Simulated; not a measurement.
# TiZn15O16, r2SCAN: a self-consistent calculation at fixed positions

Program: an electronic-structure code (development build), plane waves with its own PAW datasets. The cell is a crystal's, with a point defect. It was generated, and needn't be a real material.

## Input

Lengths are in Å, energies in eV and positions fractional. Keys for the starting density, mixing and convergence are left out.

```yaml
crystal:
  lattice:
    - [6.44102198, 0.0, 0.0]
    - [-3.22051099, 5.57808866, 0.0]
    - [0.0, 0.0, 10.40225049]
  atoms:
    - { symbol: Ti, position: [0.166666667, 0.833333333, 0.0], spin: 2.0 }
    - { symbol: Zn, position: [0.166666667, 0.833333333, 0.5] }
    - { symbol: Zn, position: [0.166666667, 0.333333333, 0.0] }
    - { symbol: Zn, position: [0.166666667, 0.333333333, 0.5] }
    - { symbol: Zn, position: [0.666666667, 0.833333333, 0.0] }
    - { symbol: Zn, position: [0.666666667, 0.833333333, 0.5] }
    - { symbol: Zn, position: [0.666666667, 0.333333333, 0.0] }
    - { symbol: Zn, position: [0.666666667, 0.333333333, 0.5] }
    - { symbol: Zn, position: [0.333333333, 0.666666667, 0.25] }
    - { symbol: Zn, position: [0.333333333, 0.666666667, 0.75] }
    - { symbol: Zn, position: [0.333333333, 0.166666667, 0.25] }
    - { symbol: Zn, position: [0.333333333, 0.166666667, 0.75] }
    - { symbol: Zn, position: [0.833333333, 0.666666667, 0.25] }
    - { symbol: Zn, position: [0.833333333, 0.666666667, 0.75] }
    - { symbol: Zn, position: [0.833333333, 0.166666667, 0.25] }
    - { symbol: Zn, position: [0.833333333, 0.166666667, 0.75] }
    - { symbol: O, position: [0.166666667, 0.833333333, 0.191010612] }
    - { symbol: O, position: [0.166666667, 0.833333333, 0.6895] }
    - { symbol: O, position: [0.166666667, 0.333333333, 0.1895] }
    - { symbol: O, position: [0.166666667, 0.333333333, 0.6895] }
    - { symbol: O, position: [0.666666667, 0.833333333, 0.1895] }
    - { symbol: O, position: [0.666666667, 0.833333333, 0.6895] }
    - { symbol: O, position: [0.666666667, 0.333333333, 0.1895] }
    - { symbol: O, position: [0.666666667, 0.333333333, 0.6895] }
    - { symbol: O, position: [0.333333333, 0.666666667, 0.4395] }
    - { symbol: O, position: [0.334667509, 0.665332491, 0.939015694] }
    - { symbol: O, position: [0.333333333, 0.166666667, 0.4395] }
    - { symbol: O, position: [0.334667509, 0.169335017, 0.939015694] }
    - { symbol: O, position: [0.833333333, 0.666666667, 0.4395] }
    - { symbol: O, position: [0.830664983, 0.665332491, 0.939015694] }
    - { symbol: O, position: [0.833333333, 0.166666667, 0.4395] }
    - { symbol: O, position: [0.833333333, 0.166666667, 0.9395] }
kpoints:
  mp_grid: { grid: [3, 3, 2], shift: [0.0, 0.0, 0.0] }
magnetization:
  spin_polarized: true
scf:
  occupations: { method: gaussian, width: 0.0515 }
hamiltonian:
  pseudopotentials: { kind: paw }
  xc: r2scan
basis:
  ecutwfc: 500
```

## Result

- Free energy: -61498.5965 eV per cell, -1921.8311 eV per atom (its zero depends on the PAW datasets)
- Energy extrapolated to zero smearing: -61498.5939 eV per cell
- Valence electrons: 288
- k-points at the start of the run: 10 (the crystal's symmetry wasn't imposed)
- Spin: collinear

Electrons near each atom are the smooth valence density's integral over a sphere (radii in Å: Ti 1.40, Zn 1.40, O 0.95). The spheres may overlap, only waves up to 11 Å⁻¹ are summed, and the values aren't ionic charges. The spin moments are the program's own, from other spheres that don't overlap.

| Atom | Electrons | Spin moment, μB |
|---|---|---|
| Ti 1 | 11.46 | 0.73 |
| Zn 2 | 11.91 | 0.00 |
| Zn 3 | 11.94 | 0.00 |
| Zn 4 | 11.92 | 0.00 |
| Zn 5 | 11.93 | 0.00 |
| Zn 6 | 11.92 | 0.00 |
| Zn 7 | 11.94 | 0.00 |
| Zn 8 | 11.92 | 0.00 |
| Zn 9 | 11.93 | 0.00 |
| Zn 10 | 11.94 | 0.00 |
| Zn 11 | 11.93 | 0.00 |
| Zn 12 | 11.93 | 0.00 |
| Zn 13 | 11.93 | 0.00 |
| Zn 14 | 11.94 | 0.00 |
| Zn 15 | 11.94 | 0.00 |
| Zn 16 | 11.94 | 0.00 |
| O 17 | 5.80 | 0.01 |
| O 18 | 5.76 | 0.00 |
| O 19 | 5.76 | 0.00 |
| O 20 | 5.77 | 0.00 |
| O 21 | 5.76 | 0.00 |
| O 22 | 5.77 | 0.00 |
| O 23 | 5.76 | 0.00 |
| O 24 | 5.77 | 0.00 |
| O 25 | 5.77 | 0.00 |
| O 26 | 5.80 | 0.00 |
| O 27 | 5.77 | 0.00 |
| O 28 | 5.80 | 0.00 |
| O 29 | 5.77 | 0.00 |
| O 30 | 5.80 | 0.00 |
| O 31 | 5.77 | 0.00 |
| O 32 | 5.76 | 0.00 |

Long-wave Fourier components of the smooth valence density, as its integral over the cell times exp(-iG·r), in electrons:

| h k l | d, Å | Re | Im |
|---|---|---|---|
| 0 0 1 | 10.402 | -0.42 | 0.02 |
| 1 0 0 | 5.578 | -0.45 | 0.68 |
| 1 -1 0 | 5.578 | 0.45 | 0.68 |
| 0 1 0 | 5.578 | -0.45 | -0.66 |
| 0 0 2 | 5.201 | -0.84 | 0.10 |
| 1 0 1 | 4.916 | -0.52 | 0.70 |
| 1 0 -1 | 4.916 | -0.48 | 0.81 |
| 1 -1 1 | 4.916 | 0.48 | 0.81 |
| 1 -1 -1 | 4.916 | 0.52 | 0.70 |
| 0 1 1 | 4.916 | -0.46 | -0.78 |
| 0 1 -1 | 4.916 | -0.52 | -0.71 |
| 1 0 2 | 3.804 | -0.53 | 0.86 |
| 1 0 -2 | 3.804 | -0.60 | 0.97 |
| 1 -1 2 | 3.804 | 0.60 | 0.97 |

This state isn't known to be the ground state.
